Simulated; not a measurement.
# MnI2, r2SCAN +U with spin-orbit coupling: a self-consistent calculation at fixed positions

Program: an electronic-structure code (development build), plane waves with its own PAW datasets. The cell is a known structure type with other elements put in, then strained and with its atoms displaced. It was generated, and needn't be a real material.

## Input

Lengths are in Å, energies in eV and positions fractional. Keys for the starting density, mixing and convergence are left out.

```yaml
crystal:
  lattice:
    - [4.197897, -0.004627, -0.021806]
    - [-2.102956, 3.618352, 0.025186]
    - [-0.036238, 0.027407, 7.048078]
  atoms:
    - { symbol: Mn, position: [0.96851, 0.936758, 0.038981], spin: 4.5, spin_axis: [0.99999, -0.0011, -0.00519] }
    - { symbol: I, position: [0.277612, 0.660163, 0.290906] }
    - { symbol: I, position: [0.644962, 0.310849, 0.74162] }
kpoints:
  mp_grid: { grid: [5, 5, 3], shift: [0.0, 0.5, 0.0] }
magnetization:
  noncollinear: true
  spin_orbit: true
scf:
  occupations: { method: cold, width: 0.0257 }
hamiltonian:
  pseudopotentials: { kind: paw_fr }
  xc: r2scan
  hubbard:
    projectors: all-electron-ortho-atomic
    sites: [{ species: Mn, l: d, u_eff: 2.59 }]
basis:
  ecutwfc: 500
```

## Result

- Free energy: -18936.5666 eV per cell, -6312.1889 eV per atom (its zero depends on the PAW datasets)
- Energy extrapolated to zero smearing: -18936.5666 eV per cell
- Valence electrons: 49
- k-points at the start of the run: 75
- Spin: spinor wavefunctions
- Total spin moment of the cell: about (5.0, 0.0, 0.0) μB

Electrons near each atom are the smooth valence density's integral over a sphere (radii in Å: Mn 1.40, I 1.40). The spheres may overlap, only waves up to 11 Å⁻¹ are summed, and the values aren't ionic charges. The spin moments are the program's own, under a smooth weight round each atom that overlaps its neighbours', so an atom can show some of a neighbour's spin and they needn't add up to the total.

| Atom | Electrons | Spin moment (x, y, z), μB |
|---|---|---|
| Mn 1 | 13.53 | 4.34, -0.01, -0.02 |
| I 2 | 15.12 | 0.03, 0.00, 0.00 |
| I 3 | 15.08 | 0.02, 0.00, 0.00 |

Eigenvalues of the Hubbard occupation matrices (spin and orbital together):

- Mn 1 3d: 0.01 0.02 0.02 0.07 0.09 1.00 1.00 1.00 1.00 1.00

Long-wave Fourier components of the smooth valence density, as its integral over the cell times exp(-iG·r), in electrons:

| h k l | d, Å | Re | Im |
|---|---|---|---|
| 0 0 1 | 7.048 | 8.55 | -2.76 |
| 1 -1 0 | 3.634 | -3.56 | -4.49 |
| 1 0 0 | 3.627 | 1.85 | -0.07 |
| 0 1 0 | 3.616 | -0.24 | 3.39 |
| 0 0 2 | 3.524 | -11.7 | -0.80 |
| 1 -1 -1 | 3.247 | -3.41 | -3.21 |
| 1 0 -1 | 3.232 | 29.1 | 11.6 |
| 0 1 1 | 3.228 | 30.9 | 1.39 |
| 1 0 1 | 3.219 | -7.28 | -3.06 |
| 1 -1 1 | 3.213 | 28.0 | -3.65 |
| 0 1 -1 | 3.207 | -8.55 | 3.07 |
| 1 -1 -2 | 2.546 | 22.3 | 7.65 |
| 1 0 -2 | 2.534 | 8.83 | 6.72 |
| 0 1 2 | 2.534 | 12.0 | -1.20 |

This state isn't known to be the ground state.
